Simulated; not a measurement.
# Y2Ag2Ge2, r2SCAN: a self-consistent calculation at fixed positions

Program: an electronic-structure code (development build), plane waves with its own PAW datasets. The cell is a known structure type with other elements put in, at an estimated volume. It was generated, and needn't be a real material.

## Input

Lengths are in Å, energies in eV and positions fractional. Keys for the starting density, mixing and convergence are left out.

```yaml
crystal:
  lattice:
    - [2.236025, 3.872909, 0.0]
    - [-2.236025, 3.872909, 0.0]
    - [0.0, 0.0, 7.003852]
  atoms:
    - { symbol: "Y", position: [0.0, 0.0, 0.0] }
    - { symbol: "Y", position: [0.0, 0.0, 0.5] }
    - { symbol: Ag, position: [0.3333, 0.3334, 0.6907] }
    - { symbol: Ag, position: [0.6666, 0.6667, 0.1907] }
    - { symbol: Ge, position: [0.3333, 0.3334, 0.2802] }
    - { symbol: Ge, position: [0.6666, 0.6667, 0.7802] }
kpoints:
  mp_grid: { grid: [5, 5, 3], shift: [0.0, 0.0, 0.5] }
magnetization:
  spin_polarized: false
scf:
  occupations: { method: fermi_dirac, width: 0.1011 }
  lower_state_search: "off"
hamiltonian:
  pseudopotentials: { kind: paw }
  xc: r2scan
basis:
  ecutwfc: 500
```

## Result

- Free energy: -31537.1147 eV per cell, -5256.1858 eV per atom (its zero depends on the PAW datasets)
- Energy extrapolated to zero smearing: -31537.1006 eV per cell
- Valence electrons: 88
- k-points at the start of the run: 24
- Spin: not polarised

Electrons near each atom are the smooth valence density's integral over a sphere (radii in Å: Y 1.40, Ag 1.40, Ge 1.40). The spheres may overlap, only waves up to 11 Å⁻¹ are summed, and the values aren't ionic charges.

| Atom | Electrons |
|---|---|
| Y 1 | 8.91 |
| Y 2 | 8.91 |
| Ag 3 | 18.32 |
| Ag 4 | 18.32 |
| Ge 5 | 13.11 |
| Ge 6 | 13.11 |

Long-wave Fourier components of the smooth valence density, as the integral over the cell of the density times exp(-iG·r), in electrons:

| h k l | d, Å | Re | Im |
|---|---|---|---|
| 1 1 0 | 3.873 | -12.3 | 0.00 |
| 0 1 0 | 3.873 | -12.4 | 0.01 |
| 1 0 0 | 3.873 | -12.4 | -0.01 |
| 0 0 2 | 3.502 | -27.9 | -11.1 |
| 1 1 1 | 3.389 | -4.42 | -12.1 |
| 1 1 -1 | 3.389 | 4.42 | -12.1 |
| 0 1 1 | 3.389 | 4.43 | 12.1 |
| 0 1 -1 | 3.389 | -4.42 | 12.1 |
| 1 0 1 | 3.389 | 4.42 | 12.1 |
| 1 0 -1 | 3.389 | -4.43 | 12.1 |
| 1 1 2 | 2.598 | 25.1 | 4.29 |
| 1 1 -2 | 2.598 | 25.1 | -4.29 |
| 0 1 2 | 2.598 | 25.1 | 4.29 |
| 0 1 -2 | 2.598 | 25.1 | -4.30 |

This state isn't known to be the ground state.
